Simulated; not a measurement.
# PdRuO2, PBE: a self-consistent calculation at fixed positions

Program: an electronic-structure code (development build), plane waves with its own PAW datasets. The cell is a known structure type with other elements put in, then strained and with its atoms displaced. It was generated, and needn't be a real material.

## Input

Lengths are in Å, energies in eV and positions fractional. Keys for the starting density, mixing and convergence are left out.

```yaml
crystal:
  lattice:
    - [1.435077, 2.454734, 0.005889]
    - [-1.439318, 2.457183, 0.035356]
    - [-0.060316, -1.587419, 5.997765]
  atoms:
    - { symbol: Pd, position: [0.99617, 0.020336, 0.005258], spin: 1, spin_axis: [1.0, 0.0, 0.0] }
    - { symbol: Ru, position: [0.50576, 0.494501, 0.499646], spin: 2, spin_axis: [-0.5, 0.86602, 0.0] }
    - { symbol: O, position: [0.140586, 0.115511, 0.332627] }
    - { symbol: O, position: [0.854244, 0.881965, 0.665448] }
kpoints:
  mp_grid: { grid: [7, 7, 3], shift: [0.5, 0.5, 0.5] }
magnetization:
  noncollinear: true
  spin_orbit: false
scf:
  occupations: { method: fermi_dirac }
hamiltonian:
  pseudopotentials: { kind: paw }
  xc: pbe
basis:
  ecutwfc: 420
```

## Result

- Free energy: -13982.4756 eV per cell, -3495.6189 eV per atom (its zero depends on the PAW datasets)
- Energy extrapolated to zero smearing: -13982.4334 eV per cell
- Valence electrons: 46
- k-points at the start of the run: 74
- Spin: spinor wavefunctions
- Total spin moment of the cell: about (-0.5, 0.8, 0.0) μB

Electrons near each atom are the smooth valence density's integral over a sphere (radii in Å: Pd 1.40, Ru 1.40, O 0.95). The spheres may overlap, only waves up to 11 Å⁻¹ are summed, and the values aren't ionic charges. The spin moments are the program's own, under a smooth weight round each atom that overlaps its neighbours', so an atom can show some of a neighbour's spin and they needn't add up to the total.

| Atom | Electrons | Spin moment (x, y, z), μB |
|---|---|---|
| Pd 1 | 17.46 | 0.01, -0.02, 0.00 |
| Ru 2 | 16.60 | -0.36, 0.59, 0.00 |
| O 3 | 5.93 | -0.10, 0.17, 0.00 |
| O 4 | 5.91 | -0.11, 0.17, 0.00 |

Long-wave Fourier components of the smooth valence density, as its integral over the cell times exp(-iG·r), in electrons:

| h k l | d, Å | Re | Im |
|---|---|---|---|
| 0 0 1 | 6.010 | -3.39 | -0.59 |
| 0 0 2 | 3.005 | 16.9 | -0.79 |
| 0 1 0 | 2.468 | 7.33 | -1.45 |
| 1 0 0 | 2.453 | 6.46 | 0.59 |
| 1 1 -1 | 2.428 | 8.39 | -0.51 |
| 1 0 -1 | 2.396 | 19.6 | 0.27 |
| 1 1 0 | 2.379 | 16.3 | -0.98 |
| 0 1 -1 | 2.377 | 18.2 | -0.63 |
| 0 1 1 | 2.199 | 8.66 | -1.19 |
| 1 0 1 | 2.164 | 8.30 | -0.45 |
| 1 1 -2 | 2.142 | 9.16 | -0.41 |
| 1 0 -2 | 2.052 | -4.56 | 0.92 |
| 1 1 1 | 2.046 | -3.60 | -1.21 |
| 0 1 -2 | 2.020 | -4.18 | -0.62 |

This state isn't known to be the ground state.
